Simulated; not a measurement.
# Na2Au2O4, PBE: a self-consistent calculation at fixed positions

Program: an electronic-structure code (development build), plane waves with its own PAW datasets. The cell is strained, with displaced atoms. It was generated, and needn't be a real material.

## Input

Lengths are in Å, energies in eV and positions fractional. Keys for the starting density, mixing and convergence are left out.

```yaml
crystal:
  lattice:
    - [4.019638, -0.009934, -0.095832]
    - [2.02432, -5.561201, 0.077679]
    - [0.139852, 0.125562, -5.675344]
  atoms:
    - { symbol: Na, position: [0.347169, 0.385119, 0.750988] }
    - { symbol: Na, position: [0.737911, 0.636232, 0.263257] }
    - { symbol: Au, position: [0.934803, 0.060418, 0.748647] }
    - { symbol: Au, position: [0.992435, 0.988107, 0.229607] }
    - { symbol: O, position: [0.061311, 0.770491, 0.001437] }
    - { symbol: O, position: [0.90554, 0.233896, 0.500555] }
    - { symbol: O, position: [0.911298, 0.239607, 0.997007] }
    - { symbol: O, position: [0.143536, 0.771384, 0.496062] }
kpoints:
  mp_grid: { grid: [5, 3, 3], shift: [0.5, 0.0, 0.0] }
magnetization:
  spin_polarized: false
scf:
  occupations: { method: fermi_dirac }
  lower_state_search: "off"
hamiltonian:
  pseudopotentials: { kind: paw }
  xc: pbe
basis:
  ecutwfc: 420
```

## Result

- Free energy: -31532.7605 eV per cell, -3941.5951 eV per atom (its zero depends on the PAW datasets)
- Energy extrapolated to zero smearing: -31532.7603 eV per cell
- Valence electrons: 80
- k-points at the start of the run: 23
- Spin: not polarised

Electrons near each atom are the smooth valence density's integral over a sphere (radii in Å: Na 1.40, Au 1.40, O 0.95). The spheres may overlap, only waves up to 11 Å⁻¹ are summed, and the values aren't ionic charges.

| Atom | Electrons |
|---|---|
| Na 1 | 8.37 |
| Na 2 | 8.37 |
| Au 3 | 19.11 |
| Au 4 | 18.84 |
| O 5 | 5.82 |
| O 6 | 5.85 |
| O 7 | 5.90 |
| O 8 | 5.62 |

Long-wave Fourier components of the smooth valence density, as its integral over the cell times exp(-iG·r), in electrons:

| h k l | d, Å | Re | Im |
|---|---|---|---|
| 0 0 1 | 5.666 | 1.28 | 0.07 |
| 0 1 0 | 5.552 | 22.2 | -3.96 |
| 0 1 -1 | 4.058 | -15.2 | 1.29 |
| 0 1 1 | 3.880 | 18.5 | -1.85 |
| 1 1 0 | 3.785 | 34.1 | 3.18 |
| 1 0 0 | 3.768 | 37.5 | 7.00 |
| 1 0 1 | 3.230 | 11.0 | -3.18 |
| 1 1 1 | 3.192 | -10.5 | 6.28 |
| 1 1 -1 | 3.104 | 10.1 | -2.03 |
| 1 0 -1 | 3.053 | -4.98 | 5.40 |
| 0 0 2 | 2.833 | -17.3 | -1.54 |
| 0 2 0 | 2.776 | 1.75 | -5.03 |
| 1 2 0 | 2.731 | 20.2 | -5.58 |
| 1 -1 0 | 2.713 | 21.1 | 5.11 |

This state isn't known to be the ground state.
